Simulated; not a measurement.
# Cr8Ta4, PBE: a self-consistent calculation at fixed positions

Program: an electronic-structure code (development build), plane waves with its own PAW datasets. The cell is disordered. It was generated, and needn't be a real material.

## Input

Lengths are in Å, energies in eV and positions fractional. Keys for the starting density, mixing and convergence are left out.

```yaml
crystal:
  lattice:
    - [5.572849, -0.940796, -0.14695]
    - [0.66438, 5.80003, -0.872671]
    - [-1.514152, 0.518461, 5.253865]
  atoms:
    - { symbol: Cr, position: [0.325094, 0.552817, 0.299774] }
    - { symbol: Cr, position: [0.149511, 0.364415, 0.555585] }
    - { symbol: Cr, position: [0.513237, 0.487009, 0.892047] }
    - { symbol: Cr, position: [0.487768, 0.223572, 0.176384] }
    - { symbol: Cr, position: [0.138708, 0.634072, 0.888387] }
    - { symbol: Cr, position: [0.040823, 0.032575, 0.266963] }
    - { symbol: Ta, position: [0.227462, 2.6e-05, 0.741603] }
    - { symbol: Ta, position: [0.704117, 0.913838, 0.821581] }
    - { symbol: Ta, position: [0.739818, 0.476145, 0.571086] }
    - { symbol: Ta, position: [0.648865, 0.857035, 0.317483] }
    - { symbol: Cr, position: [0.991793, 0.270306, 0.937141] }
    - { symbol: Cr, position: [0.900195, 0.555184, 0.206643] }
kpoints:
  mp_grid: { grid: [4, 3, 4], shift: [0.5, 0.5, 0.0] }
magnetization:
  spin_polarized: false
scf:
  occupations: { method: gaussian, width: 0.0783 }
  lower_state_search: "off"
hamiltonian:
  pseudopotentials: { kind: paw }
  xc: pbe
basis:
  ecutwfc: 420
```

## Result

- Free energy: -66739.8455 eV per cell, -5561.6538 eV per atom (its zero depends on the PAW datasets)
- Energy extrapolated to zero smearing: -66739.8223 eV per cell
- Valence electrons: 164
- k-points at the start of the run: 24
- Spin: not polarised

Electrons near each atom are the smooth valence density's integral over a sphere (radii in Å: Cr 1.40, Ta 1.40). The spheres may overlap, only waves up to 11 Å⁻¹ are summed, and the values aren't ionic charges.

| Atom | Electrons |
|---|---|
| Cr 1 | 14.22 |
| Cr 2 | 14.30 |
| Cr 3 | 14.01 |
| Cr 4 | 13.86 |
| Cr 5 | 14.20 |
| Cr 6 | 13.76 |
| Ta 7 | 11.53 |
| Ta 8 | 11.44 |
| Ta 9 | 11.85 |
| Ta 10 | 11.63 |
| Cr 11 | 14.17 |
| Cr 12 | 14.13 |

Long-wave Fourier components of the smooth valence density, as its integral over the cell times exp(-iG·r), in electrons:

| h k l | d, Å | Re | Im |
|---|---|---|---|
| 0 1 0 | 5.866 | -23.9 | -7.70 |
| 1 0 0 | 5.354 | 10.8 | -6.98 |
| 0 0 1 | 5.191 | 12.6 | -7.39 |
| 1 0 -1 | 4.511 | -4.80 | -2.31 |
| 1 -1 0 | 4.117 | 10.9 | 10.1 |
| 0 1 -1 | 4.096 | -0.32 | -0.78 |
| 1 1 0 | 3.810 | -6.42 | 0.52 |
| 0 1 1 | 3.708 | -0.31 | -1.66 |
| 1 1 -1 | 3.614 | -1.95 | 6.25 |
| 1 -1 -1 | 3.540 | -3.20 | 1.16 |
| 1 0 1 | 3.247 | 4.23 | 4.05 |
| 1 -1 1 | 2.983 | -10.2 | -8.04 |
| 0 2 0 | 2.933 | 26.2 | -0.82 |
| 2 0 -1 | 2.764 | 5.19 | 21.2 |

This state isn't known to be the ground state.
